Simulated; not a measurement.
# Cs4Sn2As4, PBE: a self-consistent calculation at fixed positions

Program: an electronic-structure code (development build), plane waves with its own PAW datasets. The cell is strained, with displaced atoms. It was generated, and needn't be a real material.

## Input

Lengths are in Å, energies in eV and positions fractional. Keys for the starting density, mixing and convergence are left out.

```yaml
crystal:
  lattice:
    - [0.117324, 0.010568, 7.013984]
    - [7.461581, -3.792546, 3.624776]
    - [7.463496, 4.018551, -3.377455]
  atoms:
    - { symbol: Cs, position: [0.335452, 0.030795, 0.674227] }
    - { symbol: Cs, position: [0.679012, 0.97482, 0.296492] }
    - { symbol: Cs, position: [0.152418, 0.694676, 0.018446] }
    - { symbol: Cs, position: [0.830747, 0.301385, 0.980046] }
    - { symbol: Sn, position: [0.239834, 0.513244, 0.480078] }
    - { symbol: Sn, position: [0.74673, 0.518397, 0.503358] }
    - { symbol: As, position: [0.344834, 0.773941, 0.424874] }
    - { symbol: As, position: [0.655513, 0.265427, 0.569278] }
    - { symbol: As, position: [0.18005, 0.425332, 0.772896] }
    - { symbol: As, position: [0.79433, 0.594024, 0.19714] }
kpoints:
  mp_grid: { grid: [4, 3, 3], shift: [0.0, 0.5, 0.0] }
magnetization:
  spin_polarized: false
scf:
  occupations: { method: fermi_dirac }
  lower_state_search: "off"
hamiltonian:
  pseudopotentials: { kind: paw }
  xc: pbe
basis:
  ecutwfc: 420
```

## Result

- Free energy: -54159.7461 eV per cell, -5415.9746 eV per atom (its zero depends on the PAW datasets)
- Energy extrapolated to zero smearing: -54159.7422 eV per cell
- Valence electrons: 124
- k-points at the start of the run: 19
- Spin: not polarised

Electrons near each atom are the smooth valence density's integral over a sphere (radii in Å: Cs 1.40, Sn 1.40, As 1.40). The spheres may overlap, only waves up to 11 Å⁻¹ are summed, and the values aren't ionic charges.

| Atom | Electrons |
|---|---|
| Cs 1 | 6.69 |
| Cs 2 | 6.69 |
| Cs 3 | 6.69 |
| Cs 4 | 6.69 |
| Sn 5 | 12.31 |
| Sn 6 | 12.37 |
| As 7 | 14.12 |
| As 8 | 14.17 |
| As 9 | 13.96 |
| As 10 | 13.90 |

Long-wave Fourier components of the smooth valence density, as its integral over the cell times exp(-iG·r), in electrons:

| h k l | d, Å | Re | Im |
|---|---|---|---|
| 0 1 1 | 7.457 | 38.6 | -2.40 |
| 0 0 1 | 7.013 | -34.4 | -1.57 |
| 0 1 0 | 6.840 | -38.5 | 3.52 |
| 1 1 0 | 6.428 | -0.01 | -2.08 |
| 1 0 -1 | 6.265 | 2.24 | 1.45 |
| 1 0 0 | 5.226 | -4.27 | 1.36 |
| 1 1 -1 | 5.214 | -1.48 | 2.30 |
| 1 1 1 | 4.373 | -24.3 | 1.12 |
| 1 2 0 | 4.282 | 22.6 | -4.98 |
| 1 0 -2 | 4.264 | -28.5 | 1.19 |
| 0 1 2 | 4.254 | -23.7 | 3.23 |
| 1 -1 -1 | 4.192 | 18.7 | 2.91 |
| 0 2 1 | 4.139 | -24.2 | -1.87 |
| 1 2 1 | 4.120 | 2.00 | 1.18 |

This state isn't known to be the ground state.
